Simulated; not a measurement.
# Fe2C2O6, r2SCAN: a self-consistent calculation at fixed positions

Program: an electronic-structure code (development build), plane waves with its own PAW datasets. The cell is a slab in vacuum. It was generated, and needn't be a real material.

## Input

Lengths are in Å, energies in eV and positions fractional. Keys for the starting density, mixing and convergence are left out.

```yaml
crystal:
  lattice:
    - [4.792672, 0.0, 0.0]
    - [2.230426, 5.232684, 0.0]
    - [0.0, 0.0, 20.15250843]
  atoms:
    - { symbol: Fe, position: [0.841496, 0.927648, 0.47178494], spin: 4.0 }
    - { symbol: Fe, position: [0.109328, 0.350408, 0.57160022], spin: 4.0 }
    - { symbol: C, position: [0.490637, 0.634023, 0.52265915] }
    - { symbol: C, position: [0.205015, 0.243324, 0.42178372] }
    - { symbol: O, position: [0.35679, 0.576091, 0.57821628] }
    - { symbol: O, position: [0.755885, 0.632563, 0.51945928] }
    - { symbol: O, position: [0.333478, 0.668704, 0.47237363] }
    - { symbol: O, position: [0.87887, 0.089649, 0.57210536] }
    - { symbol: O, position: [0.929656, 0.21051, 0.42209976] }
    - { symbol: O, position: [0.363258, 0.187416, 0.47806942] }
kpoints:
  mp_grid: { grid: [4, 4, 1], shift: [0.0, 0.5, 0.0] }
magnetization:
  spin_polarized: true
scf:
  occupations: { method: fermi_dirac }
hamiltonian:
  pseudopotentials: { kind: paw }
  xc: r2scan
efield:
  axis: 3
  dipole_correction: true
  amplitude: -0.158
basis:
  ecutwfc: 500
```

## Result

- Free energy: -12877.0782 eV per cell, -1287.7078 eV per atom (its zero depends on the PAW datasets)
- Energy extrapolated to zero smearing: -12877.0195 eV per cell
- Valence electrons: 76
- k-points at the start of the run: 8
- Spin: collinear
- Total spin moment of the cell: about 8.2 μB

Electrons near each atom are the smooth valence density's integral over a sphere (radii in Å: Fe 1.40, C 1.06, O 0.95). The spheres may overlap, only waves up to 11 Å⁻¹ are summed, and the values aren't ionic charges. The spin moments are the program's own, from other spheres that don't overlap.

| Atom | Electrons | Spin moment, μB |
|---|---|---|
| Fe 1 | 14.92 | 3.59 |
| Fe 2 | 14.93 | 3.46 |
| C 3 | 5.87 | 0.00 |
| C 4 | 4.37 | -0.16 |
| O 5 | 5.81 | 0.09 |
| O 6 | 6.02 | 0.06 |
| O 7 | 6.03 | 0.04 |
| O 8 | 5.39 | 0.71 |
| O 9 | 5.73 | -0.06 |
| O 10 | 5.85 | -0.05 |

Long-wave Fourier components of the smooth valence density, as its integral over the cell times exp(-iG·r), in electrons:

| h k l | d, Å | Re | Im |
|---|---|---|---|
| 0 0 1 | 20.152 | -70.8 | 4.33 |
| 0 0 2 | 10.076 | 56.5 | -7.17 |
| 0 0 3 | 6.718 | -36.9 | 7.47 |
| 0 1 0 | 5.233 | -0.86 | -7.86 |
| 0 1 1 | 5.065 | 1.46 | -1.18 |
| 0 1 -1 | 5.065 | -0.99 | 12.9 |
| 0 0 4 | 5.038 | 16.7 | -4.90 |
| 0 1 2 | 4.644 | -1.06 | 12.2 |
| 0 1 -2 | 4.644 | 3.94 | -13.4 |
| 1 0 0 | 4.409 | 14.7 | -1.73 |
| 1 0 1 | 4.307 | -9.34 | 2.06 |
| 1 0 -1 | 4.307 | -16.6 | -0.44 |
| 1 1 0 | 4.304 | -1.79 | 4.24 |
| 1 1 1 | 4.209 | 2.54 | -6.50 |

This state isn't known to be the ground state.
